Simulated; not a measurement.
# Li2GeTeO6, PBE: a self-consistent calculation at fixed positions

Program: an electronic-structure code (development build), plane waves with its own PAW datasets. The cell matches entry 7710433 of the Crystallography Open Database, at 1.037 times its volume per atom.

## Input

Lengths are in Å, energies in eV and positions fractional. Keys for the starting density, mixing and convergence are left out.

```yaml
crystal:
  lattice:
    - [2.528612, 4.379682, 0.0]
    - [-2.528612, 4.379682, 0.0]
    - [0.0, -2.919788, 4.836887]
  atoms:
    - { symbol: Li, position: [0.30167, 0.30167, 0.90501] }
    - { symbol: Li, position: [0.03233, 0.03233, 0.09699] }
    - { symbol: Ge, position: [0.50701, 0.50701, 0.52103] }
    - { symbol: Te, position: [0.82695, 0.82695, 0.48085] }
    - { symbol: O, position: [0.873, 0.617, 0.725] }
    - { symbol: O, position: [0.235, 0.873, 0.725] }
    - { symbol: O, position: [0.617, 0.235, 0.725] }
    - { symbol: O, position: [0.103, 0.455, 0.275] }
    - { symbol: O, position: [0.717, 0.103, 0.275] }
    - { symbol: O, position: [0.455, 0.717, 0.275] }
kpoints:
  mp_grid: { grid: [4, 4, 4], shift: [0.0, 0.0, 0.0] }
magnetization:
  spin_polarized: false
scf:
  occupations: { method: fermi_dirac }
  lower_state_search: "off"
hamiltonian:
  pseudopotentials: { kind: paw }
  xc: pbe
basis:
  ecutwfc: 420
```

## Result

- Free energy: -15089.7810 eV per cell, -1508.9781 eV per atom (its zero depends on the PAW datasets)
- Energy extrapolated to zero smearing: -15089.7810 eV per cell
- Valence electrons: 72
- k-points at the start of the run: 14
- Spin: not polarised

Electrons near each atom are the smooth valence density's integral over a sphere (radii in Å: Li 1.40, Ge 1.40, Te 1.40, O 0.95). The spheres may overlap, only waves up to 11 Å⁻¹ are summed, and the values aren't ionic charges.

| Atom | Electrons |
|---|---|
| Li 1 | 2.95 |
| Li 2 | 3.02 |
| Ge 3 | 14.22 |
| Te 4 | 15.24 |
| O 5 | 5.76 |
| O 6 | 5.76 |
| O 7 | 5.76 |
| O 8 | 5.76 |
| O 9 | 5.76 |
| O 10 | 5.76 |

Long-wave Fourier components of the smooth valence density, as its integral over the cell times exp(-iG·r), in electrons:

| h k l | d, Å | Re | Im |
|---|---|---|---|
| 0 0 1 | 4.837 | -24.9 | 0.05 |
| 1 1 -1 | 4.193 | -5.89 | -10.6 |
| 0 1 0 | 4.193 | -5.89 | 10.6 |
| 1 0 0 | 4.193 | -5.89 | 10.6 |
| 0 1 -1 | 3.749 | 6.36 | -10.7 |
| 1 0 -1 | 3.749 | 6.36 | -10.7 |
| 1 1 0 | 3.749 | 6.36 | 10.7 |
| 0 1 1 | 2.794 | 6.60 | -11.2 |
| 1 0 1 | 2.794 | 6.60 | -11.2 |
| 1 1 -2 | 2.794 | 6.60 | 11.2 |
| 1 -1 0 | 2.529 | 8.53 | 0.09 |
| 1 2 -1 | 2.529 | 8.53 | 0.09 |
| 2 1 -1 | 2.529 | 8.53 | -0.09 |
| 0 1 -2 | 2.419 | -3.22 | 3.91 |

This state isn't known to be the ground state.
